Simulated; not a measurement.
# PbF2, B3LYP5: a self-consistent calculation at fixed positions

Program: an electronic-structure code (development build), plane waves with its own PAW datasets. The cell is a known structure type with other elements put in, at an estimated volume. It was generated, and needn't be a real material.

## Input

Lengths are in Å, energies in eV and positions fractional. Keys for the starting density, mixing and convergence are left out.

```yaml
crystal:
  lattice:
    - [3.527349, 0.0, 0.0]
    - [-1.763675, 3.054777, 0.0]
    - [0.0, 0.0, 5.402923]
  atoms:
    - { symbol: Pb, position: [0.0, 0.0, 0.0] }
    - { symbol: F, position: [0.33333, 0.66667, 0.265] }
    - { symbol: F, position: [0.66667, 0.33333, 0.735] }
kpoints:
  mp_grid: { grid: [4, 4, 2], shift: [0, 0, 0] }
magnetization:
  spin_polarized: false
scf:
  occupations: { method: gaussian, width: 0.1857 }
hamiltonian:
  pseudopotentials: { kind: paw }
  xc: b3lyp5
basis:
  ecutwfc: 420
```

## Result

The hybrid ran on the mesh above. Its free energy and density were then corrected to a 6×6×4 mesh, by adding the change that a BLYP run showed between the two meshes.

- Free energy: -13532.8539 eV per cell, -4510.9513 eV per atom (its zero depends on the PAW datasets)
- Valence electrons: 28
- k-points at the start of the run: 8
- Spin: not polarised

Electrons near each atom are the smooth valence density's integral over a sphere (radii in Å: Pb 1.40, F 0.96). The spheres may overlap, only waves up to 11 Å⁻¹ are summed, and the values aren't ionic charges.

| Atom | Electrons |
|---|---|
| Pb 1 | 11.78 |
| F 2 | 6.68 |
| F 3 | 6.68 |

Long-wave Fourier components of the smooth valence density, as its integral over the cell times exp(-iG·r), in electrons:

| h k l | d, Å | Re | Im |
|---|---|---|---|
| 0 0 1 | 5.403 | 9.61 | 0.00 |
| 1 0 0 | 3.055 | 1.99 | 0.00 |
| 1 -1 0 | 3.055 | 1.99 | 0.00 |
| 0 1 0 | 3.055 | 1.99 | 0.00 |
| 0 0 2 | 2.701 | -3.44 | 0.00 |
| 1 0 1 | 2.659 | -1.84 | 0.00 |
| 1 0 -1 | 2.659 | 16.0 | 0.00 |
| 1 -1 1 | 2.659 | 16.0 | 0.00 |
| 1 -1 -1 | 2.659 | -1.84 | 0.00 |
| 0 1 1 | 2.659 | 16.0 | 0.00 |
| 0 1 -1 | 2.659 | -1.84 | 0.00 |
| 1 0 2 | 2.024 | 9.63 | 0.00 |
| 1 0 -2 | 2.024 | 7.24 | 0.00 |
| 1 -1 2 | 2.024 | 7.24 | 0.00 |

This state isn't known to be the ground state.
